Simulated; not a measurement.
# Rh, r2SCAN: a self-consistent calculation at fixed positions

Program: an electronic-structure code (development build), plane waves with its own PAW datasets. The cell is a known structure type with other elements put in, at an estimated volume. It was generated, and needn't be a real material.

## Input

Lengths are in Å, energies in eV and positions fractional. Keys for the starting density, mixing and convergence are left out.

```yaml
crystal:
  lattice:
    - [0.0, 1.925502, 1.925502]
    - [1.925502, 0.0, 1.925502]
    - [1.925502, 1.925502, 0.0]
  atoms:
    - { symbol: Rh, position: [0.0, 0.0, 0.0] }
kpoints:
  mp_grid: { grid: [8, 8, 8], shift: [0.0, 0.0, 0.0] }
magnetization:
  spin_polarized: false
scf:
  occupations: { method: methfessel_paxton, width: 0.052 }
  lower_state_search: "off"
hamiltonian:
  pseudopotentials: { kind: paw }
  xc: r2scan
basis:
  ecutwfc: 500
```

## Result

- Free energy: -6415.2298 eV per cell, -6415.2298 eV per atom (its zero depends on the PAW datasets)
- Energy extrapolated to zero smearing: -6415.2298 eV per cell
- Valence electrons: 17
- k-points at the start of the run: 29
- Spin: not polarised

Electrons near each atom are the smooth valence density's integral over a sphere (radii in Å: Rh 1.40). The spheres may overlap, only waves up to 11 Å⁻¹ are summed, and the values aren't ionic charges.

| Atom | Electrons |
|---|---|
| Rh 1 | 16.34 |

Long-wave Fourier components of the smooth valence density, as its integral over the cell times exp(-iG·r), in electrons:

| h k l | d, Å | Re | Im |
|---|---|---|---|
| 1 1 1 | 2.223 | 7.72 | 0.00 |
| 0 1 0 | 2.223 | 7.72 | 0.00 |
| 1 0 0 | 2.223 | 7.72 | 0.00 |
| 0 0 1 | 2.223 | 7.72 | 0.00 |
| 0 1 1 | 1.925 | 6.26 | 0.00 |
| 1 0 1 | 1.925 | 6.26 | 0.00 |
| 1 1 0 | 1.925 | 6.26 | 0.00 |
| 1 1 2 | 1.361 | 2.90 | 0.00 |
| 1 2 1 | 1.361 | 2.90 | 0.00 |
| 1 -1 0 | 1.361 | 2.90 | 0.00 |
| 2 1 1 | 1.361 | 2.90 | 0.00 |
| 0 1 -1 | 1.361 | 2.90 | 0.00 |
| 1 0 -1 | 1.361 | 2.90 | 0.00 |
| 0 2 1 | 1.161 | 1.65 | 0.00 |

This state isn't known to be the ground state.
